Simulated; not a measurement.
# Cs3Se2O8H, r2SCAN: a self-consistent calculation at fixed positions

Program: an electronic-structure code (development build), plane waves with its own PAW datasets. The cell matches entry 2100809 of the Crystallography Open Database, at 1.024 times its volume per atom.

## Input

Lengths are in Å, energies in eV and positions fractional. Keys for the starting density, mixing and convergence are left out.

```yaml
crystal:
  lattice:
    - [5.488169, 3.216478, 0.0]
    - [5.488169, -3.216478, 0.0]
    - [3.25146, 0.0, -7.869139]
  atoms:
    - { symbol: Cs, position: [0.0, 0.0, 0.0] }
    - { symbol: Cs, position: [0.19761, 0.19761, 0.39275] }
    - { symbol: Cs, position: [0.80239, 0.80239, 0.60725] }
    - { symbol: Se, position: [0.42686, 0.42686, 0.76527] }
    - { symbol: Se, position: [0.57314, 0.57314, 0.23473] }
    - { symbol: O, position: [0.6978, 0.27512, 0.30896] }
    - { symbol: O, position: [0.72488, 0.3022, 0.69104] }
    - { symbol: O, position: [0.3022, 0.72488, 0.69104] }
    - { symbol: O, position: [0.27512, 0.6978, 0.30896] }
    - { symbol: O, position: [0.3905, 0.3905, 0.9789] }
    - { symbol: O, position: [0.6095, 0.6095, 0.0211] }
    - { symbol: O, position: [0.28748, 0.28748, 0.7374] }
    - { symbol: O, position: [0.71252, 0.71252, 0.2626] }
    - { symbol: H, position: [0.5, 0.5, 0.0] }
kpoints:
  mp_grid: { grid: [4, 4, 3], shift: [0.0, 0.0, 0.0] }
magnetization:
  spin_polarized: false
scf:
  occupations: { method: tetrahedron }
  lower_state_search: "off"
hamiltonian:
  pseudopotentials: { kind: paw }
  xc: r2scan
basis:
  ecutwfc: 500
```

## Result

- Free energy: -32577.1488 eV per cell, -2326.9392 eV per atom (its zero depends on the PAW datasets)
- Valence electrons: 108
- k-points at the start of the run: 17
- Spin: not polarised

Electrons near each atom are the smooth valence density's integral over a sphere (radii in Å: Cs 1.40, Se 1.40, O 0.95, H 0.66). The spheres may overlap, only waves up to 11 Å⁻¹ are summed, and the values aren't ionic charges.

| Atom | Electrons |
|---|---|
| Cs 1 | 6.68 |
| Cs 2 | 6.68 |
| Cs 3 | 6.68 |
| Se 4 | 18.15 |
| Se 5 | 18.15 |
| O 6 | 5.79 |
| O 7 | 5.79 |
| O 8 | 5.79 |
| O 9 | 5.79 |
| O 10 | 5.80 |
| O 11 | 5.80 |
| O 12 | 5.79 |
| O 13 | 5.79 |
| H 14 | 0.70 |

Long-wave Fourier components of the smooth valence density, as its integral over the cell times exp(-iG·r), in electrons:

| h k l | d, Å | Re | Im |
|---|---|---|---|
| 0 0 1 | 7.869 | 1.64 | 0.00 |
| 0 1 0 | 5.433 | -31.5 | 0.00 |
| 1 0 0 | 5.433 | -31.5 | 0.00 |
| 1 1 1 | 5.279 | -18.1 | 0.00 |
| 1 1 0 | 5.072 | 27.6 | 0.00 |
| 0 1 1 | 4.971 | 9.69 | 0.00 |
| 1 0 1 | 4.971 | 9.69 | 0.00 |
| 0 1 -1 | 4.096 | -22.1 | 0.00 |
| 1 0 -1 | 4.096 | -22.1 | 0.00 |
| 0 0 2 | 3.935 | -31.9 | 0.00 |
| 1 1 2 | 3.917 | -17.1 | 0.00 |
| 1 1 -1 | 3.672 | 31.1 | 0.00 |
| 0 1 2 | 3.550 | 32.4 | 0.00 |
| 1 0 2 | 3.550 | 32.4 | 0.00 |

This state isn't known to be the ground state.
